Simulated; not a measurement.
# Pr4O8, r2SCAN: a self-consistent calculation at fixed positions

Program: an electronic-structure code (development build), plane waves with its own PAW datasets. The cell is a known structure type with other elements put in, then strained and with its atoms displaced. It was generated, and needn't be a real material.

## Input

Lengths are in Å, energies in eV and positions fractional. Keys for the starting density, mixing and convergence are left out.

```yaml
crystal:
  lattice:
    - [5.929959, -0.031089, -0.041127]
    - [-0.031467, 5.932744, 0.071234]
    - [-1.026862, 0.076936, 6.066288]
  atoms:
    - { symbol: Pr, position: [0.276913, 0.057108, 0.206195] }
    - { symbol: Pr, position: [0.716478, 0.532753, 0.29217] }
    - { symbol: Pr, position: [0.732296, 0.968602, 0.804671] }
    - { symbol: Pr, position: [0.280684, 0.446641, 0.708972] }
    - { symbol: O, position: [0.052085, 0.339134, 0.345912] }
    - { symbol: O, position: [0.930782, 0.81837, 0.148983] }
    - { symbol: O, position: [0.921151, 0.646076, 0.668687] }
    - { symbol: O, position: [0.068847, 0.156234, 0.845281] }
    - { symbol: O, position: [0.450495, 0.7767, 0.480609] }
    - { symbol: O, position: [0.552658, 0.256735, 0.025084] }
    - { symbol: O, position: [0.561557, 0.234836, 0.520667] }
    - { symbol: O, position: [0.452784, 0.745367, 0.992606] }
kpoints:
  mp_grid: { grid: [3, 3, 3], shift: [0.0, 0.0, 0.0] }
magnetization:
  spin_polarized: false
scf:
  occupations: { method: fermi_dirac, width: 0.0903 }
  lower_state_search: standard
hamiltonian:
  pseudopotentials: { kind: paw }
  xc: r2scan
basis:
  ecutwfc: 500
```

## Result

- Free energy: -32355.7159 eV per cell, -2696.3097 eV per atom (its zero depends on the PAW datasets)
- Energy extrapolated to zero smearing: -32355.3495 eV per cell
- Valence electrons: 100
- k-points at the start of the run: 14
- Spin: not polarised

Electrons near each atom are the smooth valence density's integral over a sphere (radii in Å: Pr 1.40, O 0.95). The spheres may overlap, only waves up to 11 Å⁻¹ are summed, and the values aren't ionic charges.

| Atom | Electrons |
|---|---|
| Pr 1 | 10.19 |
| Pr 2 | 10.23 |
| Pr 3 | 10.22 |
| Pr 4 | 10.17 |
| O 5 | 5.58 |
| O 6 | 5.56 |
| O 7 | 5.53 |
| O 8 | 5.62 |
| O 9 | 5.54 |
| O 10 | 5.61 |
| O 11 | 5.59 |
| O 12 | 5.55 |

Long-wave Fourier components of the smooth valence density, as the integral over the cell of the density times exp(-iG·r), in electrons:

| h k l | d, Å | Re | Im |
|---|---|---|---|
| 0 0 1 | 6.058 | 1.50 | -0.39 |
| 0 1 0 | 5.931 | 0.07 | -2.60 |
| 1 0 0 | 5.840 | -7.38 | 1.55 |
| 1 0 -1 | 4.625 | 0.49 | -1.14 |
| 0 1 1 | 4.289 | 13.5 | 1.58 |
| 0 1 -1 | 4.189 | 12.6 | 0.43 |
| 1 -1 0 | 4.175 | 7.92 | -1.02 |
| 1 1 0 | 4.148 | -9.62 | -0.76 |
| 1 0 1 | 3.881 | 0.43 | 1.16 |
| 1 -1 -1 | 3.689 | 28.1 | -0.99 |
| 1 1 -1 | 3.607 | 26.3 | 1.49 |
| 1 1 1 | 3.264 | -14.5 | 1.68 |
| 1 -1 1 | 3.231 | -12.0 | 0.64 |
| 0 0 2 | 3.029 | -7.98 | -0.09 |

This state isn't known to be the ground state. Spin polarisation was switched off, and a magnetic state may lie much lower.
